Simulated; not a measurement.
# Zr7O16, r2SCAN: a self-consistent calculation at fixed positions

Program: an electronic-structure code (development build), plane waves with its own PAW datasets. The cell is a crystal's, with a point defect. It was generated, and needn't be a real material.

## Input

Lengths are in Å, energies in eV and positions fractional. Keys for the starting density, mixing and convergence are left out.

```yaml
crystal:
  lattice:
    - [0.0, 5.07152967, 5.07152967]
    - [5.07152967, 0.0, 5.07152967]
    - [5.07152967, 5.07152967, 0.0]
  atoms:
    - { symbol: Zr, position: [0.0, 0.0, 0.5] }
    - { symbol: Zr, position: [0.0, 0.5, 0.0] }
    - { symbol: Zr, position: [0.0, 0.5, 0.5] }
    - { symbol: Zr, position: [0.5, 0.0, 0.0] }
    - { symbol: Zr, position: [0.5, 0.0, 0.5] }
    - { symbol: Zr, position: [0.5, 0.5, 0.0] }
    - { symbol: Zr, position: [0.5, 0.5, 0.5] }
    - { symbol: O, position: [0.125, 0.125, 0.125], spin: 0.125 }
    - { symbol: O, position: [0.125, 0.125, 0.625], spin: 0.125 }
    - { symbol: O, position: [0.125, 0.625, 0.125], spin: 0.125 }
    - { symbol: O, position: [0.125, 0.625, 0.625] }
    - { symbol: O, position: [0.625, 0.125, 0.125], spin: 0.125 }
    - { symbol: O, position: [0.625, 0.125, 0.625] }
    - { symbol: O, position: [0.625, 0.625, 0.125] }
    - { symbol: O, position: [0.625, 0.625, 0.625] }
    - { symbol: O, position: [0.375, 0.375, 0.375] }
    - { symbol: O, position: [0.375, 0.375, 0.875] }
    - { symbol: O, position: [0.375, 0.875, 0.375] }
    - { symbol: O, position: [0.375, 0.875, 0.875], spin: 0.125 }
    - { symbol: O, position: [0.875, 0.375, 0.375] }
    - { symbol: O, position: [0.875, 0.375, 0.875], spin: 0.125 }
    - { symbol: O, position: [0.875, 0.875, 0.375], spin: 0.125 }
    - { symbol: O, position: [0.875, 0.875, 0.875], spin: 0.125 }
kpoints:
  mp_grid: { grid: [3, 3, 3], shift: [0.0, 0.0, 0.0] }
magnetization:
  spin_polarized: true
scf:
  occupations: { method: gaussian, width: 0.0374 }
hamiltonian:
  pseudopotentials: { kind: paw }
  xc: r2scan
basis:
  ecutwfc: 500
total_charge: -3
```

## Result

- Free energy: -38459.6886 eV per cell, -1672.1604 eV per atom (its zero depends on the PAW datasets)
- Energy extrapolated to zero smearing: -38459.6836 eV per cell
- Valence electrons: 183
- k-points at the start of the run: 4
- Spin: collinear
- Total spin moment of the cell: about 0.9 μB

Electrons near each atom are the smooth valence density's integral over a sphere (radii in Å: Zr 1.40, O 0.95). The spheres may overlap, only waves up to 11 Å⁻¹ are summed, and the values aren't ionic charges. The spin moments are the program's own, from other spheres that don't overlap.

| Atom | Electrons | Spin moment, μB |
|---|---|---|
| Zr 1 | 10.27 | -0.01 |
| Zr 2 | 10.27 | -0.01 |
| Zr 3 | 10.27 | -0.01 |
| Zr 4 | 10.27 | -0.01 |
| Zr 5 | 10.27 | -0.01 |
| Zr 6 | 10.27 | -0.01 |
| Zr 7 | 10.28 | 0.00 |
| O 8 | 5.76 | 0.11 |
| O 9 | 5.76 | 0.11 |
| O 10 | 5.76 | 0.11 |
| O 11 | 5.88 | 0.01 |
| O 12 | 5.76 | 0.11 |
| O 13 | 5.88 | 0.01 |
| O 14 | 5.88 | 0.01 |
| O 15 | 5.88 | 0.01 |
| O 16 | 5.88 | 0.01 |
| O 17 | 5.88 | 0.01 |
| O 18 | 5.88 | 0.01 |
| O 19 | 5.76 | 0.11 |
| O 20 | 5.88 | 0.01 |
| O 21 | 5.76 | 0.11 |
| O 22 | 5.76 | 0.11 |
| O 23 | 5.76 | 0.11 |

Long-wave Fourier components of the smooth valence density, as its integral over the cell times exp(-iG·r), in electrons:

| h k l | d, Å | Re | Im |
|---|---|---|---|
| 0 0 1 | 5.856 | -9.21 | 0.00 |
| 0 1 0 | 5.856 | -9.21 | 0.00 |
| 1 0 0 | 5.856 | -9.21 | 0.00 |
| 1 1 1 | 5.856 | -9.21 | 0.00 |
| 0 1 1 | 5.072 | -8.77 | 0.00 |
| 1 0 1 | 5.072 | -8.77 | 0.00 |
| 1 1 0 | 5.072 | -8.77 | 0.00 |
| 0 1 -1 | 3.586 | -6.83 | 0.00 |
| 1 0 -1 | 3.586 | -6.83 | 0.00 |
| 1 1 2 | 3.586 | -6.83 | 0.00 |
| 1 2 1 | 3.586 | -6.83 | 0.00 |
| 1 -1 0 | 3.586 | -6.83 | 0.00 |
| 2 1 1 | 3.586 | -6.83 | 0.00 |
| 0 1 2 | 3.058 | -5.93 | 0.00 |

This state isn't known to be the ground state.
